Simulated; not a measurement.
# Rh10Hf6, r2SCAN +U: a self-consistent calculation at fixed positions

Program: an electronic-structure code (development build), plane waves with its own PAW datasets. The cell is disordered. It was generated, and needn't be a real material.

## Input

Lengths are in Å, energies in eV and positions fractional. Keys for the starting density, mixing and convergence are left out.

```yaml
crystal:
  lattice:
    - [7.413072, -1.768373, -0.496792]
    - [0.193082, 5.971721, 0.09772]
    - [0.158799, 0.203178, 6.230217]
  atoms:
    - { symbol: Rh, position: [0.316147, 0.519768, 0.439263] }
    - { symbol: Rh, position: [0.02327, 0.363775, 0.062096] }
    - { symbol: Rh, position: [0.706775, 0.586845, 0.421889] }
    - { symbol: Rh, position: [0.553641, 0.13726, 0.322937] }
    - { symbol: Hf, position: [0.93198, 0.921755, 0.998554] }
    - { symbol: Hf, position: [0.316876, 0.682221, 0.034572] }
    - { symbol: Hf, position: [0.203912, 0.098292, 0.301307] }
    - { symbol: Hf, position: [0.060469, 0.249014, 0.66284] }
    - { symbol: Hf, position: [0.608236, 0.77153, 0.760049] }
    - { symbol: Hf, position: [0.364901, 0.152324, 0.899084] }
    - { symbol: Rh, position: [0.887927, 0.567702, 0.75604] }
    - { symbol: Rh, position: [0.02524, 0.659319, 0.325526] }
    - { symbol: Rh, position: [0.713879, 0.426113, 0.070504] }
    - { symbol: Rh, position: [0.835782, 0.000619, 0.38734] }
    - { symbol: Rh, position: [0.156233, 0.843682, 0.659893] }
    - { symbol: Rh, position: [0.665223, 0.220795, 0.692514] }
kpoints:
  mp_grid: { grid: [3, 3, 3], shift: [0.0, 0.5, 0.5] }
magnetization:
  spin_polarized: false
scf:
  occupations: { method: fermi_dirac }
  lower_state_search: "off"
hamiltonian:
  pseudopotentials: { kind: paw }
  xc: r2scan
  hubbard:
    projectors: all-electron-ortho-atomic
    sites: [{ species: Rh, l: d, u: 1.5, j: 1.0 }]
basis:
  ecutwfc: 500
```

## Result

- Free energy: -158547.1310 eV per cell, -9909.1957 eV per atom (its zero depends on the PAW datasets)
- Energy extrapolated to zero smearing: -158546.8868 eV per cell
- Valence electrons: 326
- k-points at the start of the run: 14
- Spin: not polarised

Electrons near each atom are the smooth valence density's integral over a sphere (radii in Å: Rh 1.40, Hf 1.40). The spheres may overlap, only waves up to 11 Å⁻¹ are summed, and the values aren't ionic charges.

| Atom | Electrons |
|---|---|
| Rh 1 | 16.33 |
| Rh 2 | 16.74 |
| Rh 3 | 16.59 |
| Rh 4 | 16.42 |
| Hf 5 | 24.26 |
| Hf 6 | 24.02 |
| Hf 7 | 24.33 |
| Hf 8 | 24.29 |
| Hf 9 | 24.08 |
| Hf 10 | 24.11 |
| Rh 11 | 16.94 |
| Rh 12 | 16.68 |
| Rh 13 | 16.56 |
| Rh 14 | 16.52 |
| Rh 15 | 16.64 |
| Rh 16 | 16.56 |

Eigenvalues of the Hubbard occupation matrices (for one spin):

- Rh 1 4d: 0.80 0.81 0.84 0.86 0.87
- Rh 2 4d: 0.79 0.80 0.82 0.86 0.87
- Rh 3 4d: 0.75 0.78 0.84 0.87 0.90
- Rh 4 4d: 0.78 0.80 0.84 0.85 0.88
- Rh 11 4d: 0.76 0.79 0.83 0.87 0.88
- Rh 12 4d: 0.79 0.80 0.81 0.87 0.89
- Rh 13 4d: 0.76 0.80 0.84 0.86 0.88
- Rh 14 4d: 0.78 0.81 0.85 0.86 0.87
- Rh 15 4d: 0.78 0.79 0.83 0.86 0.88
- Rh 16 4d: 0.78 0.81 0.83 0.85 0.88

Long-wave Fourier components of the smooth valence density, as the integral over the cell of the density times exp(-iG·r), in electrons:

| h k l | d, Å | Re | Im |
|---|---|---|---|
| 1 0 0 | 7.476 | 29.6 | -6.38 |
| 0 0 1 | 6.223 | 8.98 | 10.1 |
| 0 1 0 | 5.849 | 9.40 | -3.87 |
| 1 -1 0 | 5.129 | 13.7 | -15.3 |
| 1 0 -1 | 4.876 | 12.6 | -2.74 |
| 1 0 1 | 4.694 | -17.6 | -15.7 |
| 0 1 1 | 4.352 | -2.58 | 7.51 |
| 1 1 0 | 4.217 | -7.73 | -13.6 |
| 0 1 -1 | 4.177 | 6.23 | 5.40 |
| 1 -1 -1 | 4.085 | 4.30 | -3.93 |
| 1 -1 1 | 3.842 | -19.9 | -7.57 |
| 2 0 0 | 3.738 | -12.3 | -11.9 |
| 1 1 1 | 3.503 | 28.2 | -23.3 |
| 2 -1 0 | 3.480 | 26.7 | 8.33 |

This state isn't known to be the ground state.
